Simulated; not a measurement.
# Co2Ge2, PBE: a self-consistent calculation at fixed positions

Program: an electronic-structure code (development build), plane waves with its own PAW datasets. The cell is a crystal's, with a point defect. It was generated, and needn't be a real material.

## Input

Lengths are in Å, energies in eV and positions fractional. Keys for the starting density, mixing and convergence are left out.

```yaml
crystal:
  lattice:
    - [0.071652, 3.932972, -0.018501]
    - [3.932098, 0.071652, -0.071226]
    - [2.094635, 2.026407, -5.087422]
  atoms:
    - { symbol: Co, position: [0.69936, 0.265467, 0.47207] }
    - { symbol: Co, position: [0.166889, 0.739563, 0.504353] }
    - { symbol: Ge, position: [0.363283, 0.32883, 0.233937] }
    - { symbol: Ge, position: [0.670105, 0.623706, 0.727008] }
kpoints:
  mp_grid: { grid: [5, 5, 4], shift: [0.0, 0.0, 0.5] }
magnetization:
  spin_polarized: false
scf:
  occupations: { method: fermi_dirac }
  lower_state_search: "off"
hamiltonian:
  pseudopotentials: { kind: paw }
  xc: pbe
basis:
  ecutwfc: 420
```

## Result

- Free energy: -18839.6647 eV per cell, -4709.9162 eV per atom (its zero depends on the PAW datasets)
- Energy extrapolated to zero smearing: -18839.6215 eV per cell
- Valence electrons: 62
- k-points at the start of the run: 50
- Spin: not polarised

Electrons near each atom are the smooth valence density's integral over a sphere (radii in Å: Co 1.39, Ge 1.40). The spheres may overlap, only waves up to 11 Å⁻¹ are summed, and the values aren't ionic charges.

| Atom | Electrons |
|---|---|
| Co 1 | 16.80 |
| Co 2 | 17.26 |
| Ge 3 | 13.21 |
| Ge 4 | 13.74 |

Long-wave Fourier components of the smooth valence density, as its integral over the cell times exp(-iG·r), in electrons:

| h k l | d, Å | Re | Im |
|---|---|---|---|
| 0 0 1 | 5.040 | -30.6 | -2.29 |
| 0 1 1 | 3.706 | -16.8 | -4.58 |
| 1 0 1 | 3.673 | -17.3 | -0.31 |
| 1 0 0 | 3.652 | -9.39 | 2.42 |
| 0 1 0 | 3.616 | -14.8 | -1.83 |
| 1 1 1 | 2.830 | -3.99 | -8.32 |
| 1 -1 0 | 2.730 | -3.96 | -14.8 |
| 0 1 2 | 2.600 | 13.2 | 4.75 |
| 1 0 2 | 2.565 | 8.66 | 0.18 |
| 1 0 -1 | 2.543 | 9.76 | -4.92 |
| 0 0 2 | 2.520 | 5.32 | -0.92 |
| 0 1 -1 | 2.509 | 18.2 | 0.00 |
| 1 1 2 | 2.502 | 23.8 | 13.3 |
| 1 1 0 | 2.434 | 14.8 | 8.43 |

This state isn't known to be the ground state.
